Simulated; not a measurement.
# HgO2Rb2, a composed functional: a self-consistent calculation at fixed positions

Program: an electronic-structure code (development build), plane waves with its own PAW datasets. The cell is strained, with displaced atoms. It was generated, and needn't be a real material.

## Input

Lengths are in Å, energies in eV and positions fractional. Keys for the starting density, mixing and convergence are left out.

```yaml
crystal:
  lattice:
    - [0.009881, 4.009939, 0.034488]
    - [4.045028, 0.009881, -0.024907]
    - [2.070297, 1.950588, -7.057305]
  atoms:
    - { symbol: Hg, position: [0.056605, 0.01248, 0.98586] }
    - { symbol: O, position: [0.197383, 0.095134, 0.721206] }
    - { symbol: O, position: [0.771321, 0.85873, 0.270673] }
    - { symbol: Rb, position: [0.306019, 0.314627, 0.363422] }
    - { symbol: Rb, position: [0.697568, 0.639886, 0.674885] }
kpoints:
  mp_grid: { grid: [5, 5, 3], shift: [0.5, 0.5, 0.0] }
magnetization:
  spin_polarized: false
scf:
  occupations: { method: fermi_dirac, width: 0.0993 }
  lower_state_search: "off"
hamiltonian:
  pseudopotentials: { kind: paw }
  xc:
    exchange: { pbe: { weight: 1.0, kappa: 0.509, mu: 0.1984 } }
    correlation: pbe
basis:
  ecutwfc: 420
```

## Result

- Free energy: -21392.5936 eV per cell, -4278.5187 eV per atom (its zero depends on the PAW datasets)
- Energy extrapolated to zero smearing: -21392.5936 eV per cell
- Valence electrons: 50
- k-points at the start of the run: 38
- Spin: not polarised

Electrons near each atom are the smooth valence density's integral over a sphere (radii in Å: Hg 1.40, O 0.95, Rb 1.40). The spheres may overlap, only waves up to 11 Å⁻¹ are summed, and the values aren't ionic charges.

| Atom | Electrons |
|---|---|
| Hg 1 | 18.87 |
| O 2 | 5.66 |
| O 3 | 5.51 |
| Rb 4 | 7.52 |
| Rb 5 | 7.50 |

Long-wave Fourier components of the smooth valence density, as the integral over the cell of the density times exp(-iG·r), in electrons:

| h k l | d, Å | Re | Im |
|---|---|---|---|
| 0 0 1 | 7.061 | 7.79 | 2.49 |
| 0 1 1 | 3.901 | 16.0 | 1.03 |
| 0 1 0 | 3.876 | 16.7 | -0.89 |
| 1 0 0 | 3.874 | 12.6 | -4.88 |
| 1 0 1 | 3.840 | 17.3 | -1.86 |
| 0 0 2 | 3.530 | 0.43 | 2.87 |
| 0 1 2 | 3.087 | 13.0 | -1.23 |
| 1 0 -1 | 3.078 | 10.6 | -5.23 |
| 0 1 -1 | 3.049 | 13.5 | -0.73 |
| 1 0 2 | 3.027 | 15.9 | -5.00 |
| 1 1 1 | 2.855 | 26.8 | -1.80 |
| 1 -1 0 | 2.840 | 26.0 | -4.75 |
| 1 -1 -1 | 2.654 | -0.27 | -3.43 |
| 1 1 0 | 2.650 | 1.75 | -6.24 |

This state isn't known to be the ground state.
